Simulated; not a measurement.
# Ti2NdB2, r2SCAN: a self-consistent calculation at fixed positions

Program: an electronic-structure code (development build), plane waves with its own PAW datasets. The cell is a known structure type with other elements put in, at an estimated volume. It was generated, and needn't be a real material.

## Input

Lengths are in Å, energies in eV and positions fractional. Keys for the starting density, mixing and convergence are left out.

```yaml
crystal:
  lattice:
    - [0.0, 3.67531639, 0.0]
    - [3.67531639, 0.0, 0.0]
    - [1.83765819, 1.83765819, -5.03309602]
  atoms:
    - { symbol: Ti, position: [0.75, 0.25, 0.5] }
    - { symbol: Ti, position: [0.25, 0.75, 0.5] }
    - { symbol: Nd, position: [0.0, 0.0, 0.0] }
    - { symbol: B, position: [0.375, 0.375, 0.25] }
    - { symbol: B, position: [0.625, 0.625, 0.75] }
kpoints:
  mp_grid: { grid: [5, 5, 4], shift: [0.0, 0.0, 0.0] }
magnetization:
  spin_polarized: false
scf:
  occupations: { method: fermi_dirac, width: 0.0476 }
  lower_state_search: standard
hamiltonian:
  pseudopotentials: { kind: paw }
  xc: r2scan
basis:
  ecutwfc: 500
```

## Result

- Free energy: -12664.6532 eV per cell, -2532.9306 eV per atom (its zero depends on the PAW datasets)
- Energy extrapolated to zero smearing: -12664.6089 eV per cell
- Valence electrons: 44
- k-points at the start of the run: 51 (the crystal's symmetry wasn't imposed)
- Spin: not polarised

Electrons near each atom are the smooth valence density's integral over a sphere (radii in Å: Ti 1.40, Nd 1.40, B 1.15). The spheres may overlap, only waves up to 11 Å⁻¹ are summed, and the values aren't ionic charges.

| Atom | Electrons |
|---|---|
| Ti 1 | 11.53 |
| Ti 2 | 11.53 |
| Nd 3 | 11.64 |
| B 4 | 2.93 |
| B 5 | 2.93 |

Long-wave Fourier components of the smooth valence density, as its integral over the cell times exp(-iG·r), in electrons:

| h k l | d, Å | Re | Im |
|---|---|---|---|
| 0 0 1 | 5.033 | -9.37 | 0.00 |
| 0 1 0 | 3.452 | 5.19 | 0.00 |
| 1 0 0 | 3.452 | 5.20 | 0.00 |
| 0 1 1 | 3.452 | 5.19 | 0.00 |
| 1 0 1 | 3.452 | 5.20 | 0.00 |
| 1 1 1 | 2.599 | -5.39 | 0.00 |
| 1 -1 0 | 2.599 | -5.39 | 0.00 |
| 0 0 2 | 2.517 | 15.3 | 0.00 |
| 0 1 -1 | 2.478 | 6.38 | 0.00 |
| 1 0 -1 | 2.478 | 6.39 | 0.00 |
| 0 1 2 | 2.478 | 6.38 | 0.00 |
| 1 0 2 | 2.478 | 6.39 | 0.00 |
| 1 1 0 | 2.309 | 15.6 | 0.00 |
| 1 -1 1 | 2.309 | 15.6 | 0.00 |

This state isn't known to be the ground state.
